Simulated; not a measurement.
# Tl4Y2, PBE: a self-consistent calculation at fixed positions

Program: an electronic-structure code (development build), plane waves with its own PAW datasets. The cell is a known structure type with other elements put in, at an estimated volume. It was generated, and needn't be a real material.

## Input

Lengths are in Å, energies in eV and positions fractional. Keys for the starting density, mixing and convergence are left out.

```yaml
crystal:
  lattice:
    - [2.514252, 4.354809, 0.0]
    - [-2.514252, 4.354809, 0.0]
    - [0.0, 0.0, 8.143321]
  atoms:
    - { symbol: Tl, position: [0.3333, 0.3334, 0.452] }
    - { symbol: Tl, position: [0.6666, 0.6667, 0.952] }
    - { symbol: Tl, position: [0.3333, 0.3334, 0.048] }
    - { symbol: Tl, position: [0.6667, 0.6667, 0.548] }
    - { symbol: "Y", position: [0.0, 0.0, 0.25] }
    - { symbol: "Y", position: [0.0, 0.0, 0.75] }
kpoints:
  mp_grid: { grid: [4, 4, 3], shift: [0.0, 0.0, 0.0] }
magnetization:
  spin_polarized: false
scf:
  occupations: { method: fermi_dirac }
  lower_state_search: "off"
hamiltonian:
  pseudopotentials: { kind: paw }
  xc: pbe
basis:
  ecutwfc: 420
```

## Result

- Free energy: -53474.8104 eV per cell, -8912.4684 eV per atom (its zero depends on the PAW datasets)
- Energy extrapolated to zero smearing: -53474.7481 eV per cell
- Valence electrons: 74
- k-points at the start of the run: 17
- Spin: not polarised

Electrons near each atom are the smooth valence density's integral over a sphere (radii in Å: Tl 1.40, Y 1.40). The spheres may overlap, only waves up to 11 Å⁻¹ are summed, and the values aren't ionic charges.

| Atom | Electrons |
|---|---|
| Tl 1 | 11.37 |
| Tl 2 | 11.37 |
| Tl 3 | 11.37 |
| Tl 4 | 11.37 |
| Y 5 | 8.72 |
| Y 6 | 8.72 |

Long-wave Fourier components of the smooth valence density, as its integral over the cell times exp(-iG·r), in electrons:

| h k l | d, Å | Re | Im |
|---|---|---|---|
| 0 1 0 | 4.355 | -4.30 | 0.01 |
| 1 1 0 | 4.355 | -4.30 | 0.00 |
| 1 0 0 | 4.355 | -4.30 | 0.00 |
| 0 0 2 | 4.072 | 16.0 | 0.00 |
| 0 1 1 | 3.840 | -8.91 | 0.00 |
| 0 1 -1 | 3.840 | 8.91 | 0.00 |
| 1 1 1 | 3.840 | 8.92 | 0.00 |
| 1 1 -1 | 3.840 | -8.90 | 0.00 |
| 1 0 1 | 3.840 | -8.92 | 0.00 |
| 1 0 -1 | 3.840 | 8.90 | 0.00 |
| 0 1 2 | 2.974 | -21.4 | 0.00 |
| 0 1 -2 | 2.974 | -21.4 | 0.00 |
| 1 0 2 | 2.974 | -21.4 | 0.00 |
| 1 0 -2 | 2.974 | -21.4 | 0.00 |

This state isn't known to be the ground state.
